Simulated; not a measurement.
# Se4Zn2, PBEsol: a self-consistent calculation at fixed positions

Program: an electronic-structure code (development build), plane waves with its own PAW datasets. The cell is a known structure type with other elements put in, at an estimated volume. It was generated, and needn't be a real material.

## Input

Lengths are in Å, energies in eV and positions fractional. Keys for the starting density, mixing and convergence are left out.

```yaml
crystal:
  lattice:
    - [0.0, 5.284216, 0.0]
    - [5.284216, 0.0, 0.0]
    - [2.642108, 2.642108, -5.056127]
  atoms:
    - { symbol: Se, position: [0.375, 0.375, 0.75] }
    - { symbol: Se, position: [0.625, 0.125, 0.25] }
    - { symbol: Se, position: [0.875, 0.875, 0.75] }
    - { symbol: Se, position: [0.125, 0.625, 0.25] }
    - { symbol: Zn, position: [0.0, 0.0, 0.0] }
    - { symbol: Zn, position: [0.75, 0.25, 0.5] }
kpoints:
  mp_grid: { grid: [4, 4, 4], shift: [0.0, 0.0, 0.5] }
magnetization:
  spin_polarized: false
scf:
  occupations: { method: fermi_dirac }
  lower_state_search: "off"
hamiltonian:
  pseudopotentials: { kind: paw }
  xc: pbesol
basis:
  ecutwfc: 420
```

## Result

- Free energy: -28257.3226 eV per cell, -4709.5538 eV per atom (its zero depends on the PAW datasets)
- Energy extrapolated to zero smearing: -28257.2310 eV per cell
- Valence electrons: 88
- k-points at the start of the run: 11
- Spin: not polarised

Electrons near each atom are the smooth valence density's integral over a sphere (radii in Å: Se 1.40, Zn 1.40). The spheres may overlap, only waves up to 11 Å⁻¹ are summed, and the values aren't ionic charges.

| Atom | Electrons |
|---|---|
| Se 1 | 14.99 |
| Se 2 | 14.99 |
| Se 3 | 14.99 |
| Se 4 | 14.99 |
| Zn 5 | 11.97 |
| Zn 6 | 11.97 |

Long-wave Fourier components of the smooth valence density, as its integral over the cell times exp(-iG·r), in electrons:

| h k l | d, Å | Re | Im |
|---|---|---|---|
| 0 1 0 | 4.683 | 10.1 | -10.1 |
| 0 1 1 | 4.683 | 10.1 | 10.1 |
| 1 0 0 | 4.683 | 10.1 | 10.1 |
| 1 0 1 | 4.683 | 10.1 | -10.1 |
| 1 1 0 | 3.005 | 16.8 | 43.3 |
| 1 1 2 | 3.005 | 16.8 | -43.3 |
| 1 -1 1 | 3.005 | 16.8 | 43.3 |
| 1 -1 -1 | 3.005 | 16.8 | -43.3 |
| 0 1 2 | 2.842 | 8.12 | -8.12 |
| 0 1 -1 | 2.842 | 8.12 | 8.12 |
| 1 0 2 | 2.842 | 8.12 | 8.12 |
| 1 0 -1 | 2.842 | 8.12 | -8.12 |
| 0 2 1 | 2.642 | -24.0 | 0.00 |
| 2 0 1 | 2.642 | -24.0 | 0.00 |

This state isn't known to be the ground state.
